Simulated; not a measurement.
# TaAl2O8, a composed functional: a self-consistent calculation at fixed positions

Program: an electronic-structure code (development build), plane waves with its own PAW datasets. The cell is a crystal's, with a point defect. It was generated, and needn't be a real material.

## Input

Lengths are in Å, energies in eV and positions fractional. Keys for the starting density, mixing and convergence are left out.

```yaml
crystal:
  lattice:
    - [0.001246, 3.820666, -0.002797]
    - [6.134776, -1.90833, 0.005207]
    - [1.983134, 0.005199, -6.218599]
  atoms:
    - { symbol: Ta, position: [0.087059, 0.181131, 0.782615] }
    - { symbol: Al, position: [0.156226, 0.387488, 0.168688] }
    - { symbol: Al, position: [0.782757, 0.60541, 0.801673] }
    - { symbol: O, position: [0.171992, 0.263628, 0.449786] }
    - { symbol: O, position: [0.83426, 0.662018, 0.544702] }
    - { symbol: O, position: [0.271277, 0.555888, 0.868949] }
    - { symbol: O, position: [0.759489, 0.438597, 0.17969] }
    - { symbol: O, position: [0.042058, 0.120604, 0.114638] }
    - { symbol: O, position: [0.950223, 0.876732, 0.87954] }
    - { symbol: O, position: [0.654703, 0.294985, 0.7934] }
    - { symbol: O, position: [0.486728, 0.746864, 0.187001] }
kpoints:
  mp_grid: { grid: [5, 3, 3], shift: [0.5, 0.5, 0.0] }
magnetization:
  spin_polarized: false
scf:
  occupations: { method: fermi_dirac }
  lower_state_search: "off"
hamiltonian:
  pseudopotentials: { kind: paw }
  xc: { exchange: { slater: 0.83, b88: 0.17 }, correlation: pbe }
basis:
  ecutwfc: 420
```

## Result

- Free energy: -15074.0398 eV per cell, -1370.3673 eV per atom (its zero depends on the PAW datasets)
- Energy extrapolated to zero smearing: -15073.7911 eV per cell
- Valence electrons: 67
- k-points at the start of the run: 23
- Spin: not polarised

Electrons near each atom are the smooth valence density's integral over a sphere (radii in Å: Ta 1.40, Al 1.40, O 0.95). The spheres may overlap, only waves up to 11 Å⁻¹ are summed, and the values aren't ionic charges.

| Atom | Electrons |
|---|---|
| Ta 1 | 11.76 |
| Al 2 | 4.45 |
| Al 3 | 4.20 |
| O 4 | 5.55 |
| O 5 | 5.44 |
| O 6 | 5.66 |
| O 7 | 5.53 |
| O 8 | 5.53 |
| O 9 | 5.72 |
| O 10 | 5.69 |
| O 11 | 5.06 |

Long-wave Fourier components of the smooth valence density, as its integral over the cell times exp(-iG·r), in electrons:

| h k l | d, Å | Re | Im |
|---|---|---|---|
| 0 0 1 | 6.220 | 11.1 | 9.60 |
| 0 1 0 | 5.846 | -5.91 | -10.1 |
| 0 1 1 | 5.101 | 8.25 | 2.32 |
| 0 1 -1 | 3.732 | -1.88 | -2.10 |
| 1 0 0 | 3.632 | 13.6 | -0.15 |
| 1 -1 0 | 3.631 | 15.3 | 4.19 |
| 1 0 1 | 3.276 | 2.97 | 5.68 |
| 1 -1 -1 | 3.271 | -3.27 | 0.70 |
| 0 1 2 | 3.174 | 3.27 | 7.12 |
| 0 0 2 | 3.110 | -8.49 | 3.26 |
| 0 2 1 | 3.022 | 9.98 | -1.37 |
| 1 -1 1 | 3.017 | 1.35 | 8.08 |
| 1 0 -1 | 3.013 | -1.06 | -6.93 |
| 0 2 0 | 2.923 | -11.1 | -5.40 |

This state isn't known to be the ground state.
